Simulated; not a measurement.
# Ga4Ca, BLYP: a self-consistent calculation at fixed positions

Program: an electronic-structure code (development build), plane waves with its own PAW datasets. The cell is a known structure type with other elements put in, then strained and with its atoms displaced. It was generated, and needn't be a real material.

## Input

Lengths are in Å, energies in eV and positions fractional. Keys for the starting density, mixing and convergence are left out.

```yaml
crystal:
  lattice:
    - [-0.101908, 4.343464, 0.065532]
    - [4.290133, -0.101908, 0.04096]
    - [2.039845, 2.033955, -5.637572]
  atoms:
    - { symbol: Ga, position: [0.412284, 0.442209, 0.197714] }
    - { symbol: Ga, position: [0.726322, 0.640294, 0.738238] }
    - { symbol: Ca, position: [0.921355, 0.02239, 0.018334] }
    - { symbol: Ga, position: [0.753488, 0.259283, 0.490259] }
    - { symbol: Ga, position: [0.298882, 0.651177, 0.466819] }
kpoints:
  mp_grid: { grid: [5, 5, 3], shift: [0.5, 0.0, 0.0] }
magnetization:
  spin_polarized: false
scf:
  occupations: { method: cold, width: 0.0737 }
  lower_state_search: "off"
hamiltonian:
  pseudopotentials: { kind: paw }
  xc: blyp
basis:
  ecutwfc: 420
```

## Result

- Free energy: -16994.1650 eV per cell, -3398.8330 eV per atom (its zero depends on the PAW datasets)
- Energy extrapolated to zero smearing: -16994.1646 eV per cell
- Valence electrons: 62
- k-points at the start of the run: 38
- Spin: not polarised

Electrons near each atom are the smooth valence density's integral over a sphere (radii in Å: Ga 1.40, Ca 1.40). The spheres may overlap, only waves up to 11 Å⁻¹ are summed, and the values aren't ionic charges.

| Atom | Electrons |
|---|---|
| Ga 1 | 12.38 |
| Ga 2 | 12.19 |
| Ca 3 | 8.43 |
| Ga 4 | 12.10 |
| Ga 5 | 12.36 |

Long-wave Fourier components of the smooth valence density, as its integral over the cell times exp(-iG·r), in electrons:

| h k l | d, Å | Re | Im |
|---|---|---|---|
| 0 0 1 | 5.688 | -11.9 | -3.45 |
| 1 0 0 | 4.096 | -7.38 | 8.74 |
| 0 1 0 | 4.038 | -16.3 | 1.46 |
| 1 0 1 | 4.012 | -10.5 | 6.91 |
| 0 1 1 | 3.984 | 0.00 | 2.44 |
| 1 -1 0 | 3.124 | 6.84 | 7.55 |
| 1 1 1 | 2.979 | 4.08 | -11.5 |
| 1 0 -1 | 2.900 | 19.1 | -6.07 |
| 0 1 -1 | 2.869 | 17.5 | -3.19 |
| 0 0 2 | 2.844 | 6.22 | -3.32 |
| 1 0 2 | 2.812 | 10.9 | 1.23 |
| 0 1 2 | 2.812 | 9.07 | -4.67 |
| 1 -1 -1 | 2.747 | 12.2 | -3.03 |
| 1 -1 1 | 2.730 | 27.7 | -2.10 |

This state isn't known to be the ground state.
